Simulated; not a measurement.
# CoCl6O2H4PdTl2, a composed functional +U: a self-consistent calculation at fixed positions

Program: an electronic-structure code (development build), plane waves with its own PAW datasets. The cell is a stack of two films. It was generated, and needn't be a real material.

## Input

Lengths are in Å, energies in eV and positions fractional. Keys for the starting density, mixing and convergence are left out.

```yaml
crystal:
  lattice:
    - [3.94125, 0.018145, -0.012184]
    - [-0.270506, -6.272182, -0.134281]
    - [-0.042803, 0.291894, 14.235109]
  atoms:
    - { symbol: Co, position: [0.258088, 0.400438, 0.219368] }
    - { symbol: Cl, position: [0.702473, 0.20112, 0.297068] }
    - { symbol: Cl, position: [0.781728, 0.59581, 0.150785] }
    - { symbol: O, position: [0.242367, 0.097112, 0.148208] }
    - { symbol: O, position: [0.296295, 0.677836, 0.289865] }
    - { symbol: H, position: [0.049039, 0.010278, 0.145764] }
    - { symbol: H, position: [0.367032, 0.090208, 0.107565] }
    - { symbol: H, position: [0.463952, 0.825523, 0.29423] }
    - { symbol: H, position: [0.972229, 0.537432, 0.020873] }
    - { symbol: Pd, position: [0.809673, 0.769756, 0.411759] }
    - { symbol: Cl, position: [0.819834, 0.977646, 0.5559] }
    - { symbol: Cl, position: [0.819067, 0.012314, 0.898196] }
    - { symbol: Cl, position: [0.805697, 0.542263, 0.902316] }
    - { symbol: Cl, position: [0.783741, 0.532897, 0.554046] }
    - { symbol: Tl, position: [0.317266, 0.279113, 0.411493] }
    - { symbol: Tl, position: [0.310786, 0.763913, 0.725554] }
kpoints:
  mp_grid: { grid: [5, 3, 2], shift: [0.0, 0.0, 0.0] }
magnetization:
  spin_polarized: false
scf:
  occupations: { method: fermi_dirac }
  lower_state_search: "off"
hamiltonian:
  pseudopotentials: { kind: paw }
  xc: { exchange: r2scan, correlation: pbe }
  hubbard:
    projectors: all-electron-ortho-atomic
    sites: [{ species: Co, l: d, u: 4.06, j: 0.56 }]
basis:
  ecutwfc: 500
```

## Result

- Free energy: -42728.8090 eV per cell, -2670.5506 eV per atom (its zero depends on the PAW datasets)
- Energy extrapolated to zero smearing: -42728.6714 eV per cell
- Valence electrons: 119
- k-points at the start of the run: 16
- Spin: not polarised

Electrons near each atom are the smooth valence density's integral over a sphere (radii in Å: Co 1.39, Cl 1.28, O 0.95, H 0.66, Pd 1.40, Tl 1.40). The spheres may overlap, only waves up to 11 Å⁻¹ are summed, and the values aren't ionic charges.

| Atom | Electrons |
|---|---|
| Co 1 | 16.26 |
| Cl 2 | 6.40 |
| Cl 3 | 6.19 |
| O 4 | 6.29 |
| O 5 | 5.69 |
| H 6 | 1.18 |
| H 7 | 1.76 |
| H 8 | 0.76 |
| H 9 | 0.41 |
| Pd 10 | 16.95 |
| Cl 11 | 6.19 |
| Cl 12 | 6.07 |
| Cl 13 | 6.06 |
| Cl 14 | 6.16 |
| Tl 15 | 11.34 |
| Tl 16 | 11.07 |

Eigenvalues of the Hubbard occupation matrices (for one spin):

- Co 1 3d: 0.20 0.60 0.98 0.99 1.00

Long-wave Fourier components of the smooth valence density, as its integral over the cell times exp(-iG·r), in electrons:

| h k l | d, Å | Re | Im |
|---|---|---|---|
| 0 0 1 | 14.225 | -20.0 | -32.1 |
| 0 0 2 | 7.113 | -13.1 | 13.1 |
| 0 1 0 | 6.267 | -11.2 | 10.1 |
| 0 1 -1 | 5.826 | 15.3 | -22.0 |
| 0 1 1 | 5.648 | -19.6 | 4.38 |
| 0 1 -2 | 4.803 | 14.9 | -1.09 |
| 0 0 3 | 4.742 | -12.4 | 2.13 |
| 0 1 2 | 4.607 | 4.86 | 5.55 |
| 1 0 0 | 3.937 | 2.62 | -1.43 |
| 0 1 -3 | 3.860 | -11.6 | 19.7 |
| 1 0 -1 | 3.802 | 14.0 | -9.44 |
| 1 0 1 | 3.786 | -11.2 | -5.62 |
| 0 1 3 | 3.707 | 19.6 | -2.75 |
| 0 0 4 | 3.556 | -5.33 | 24.0 |

This state isn't known to be the ground state.
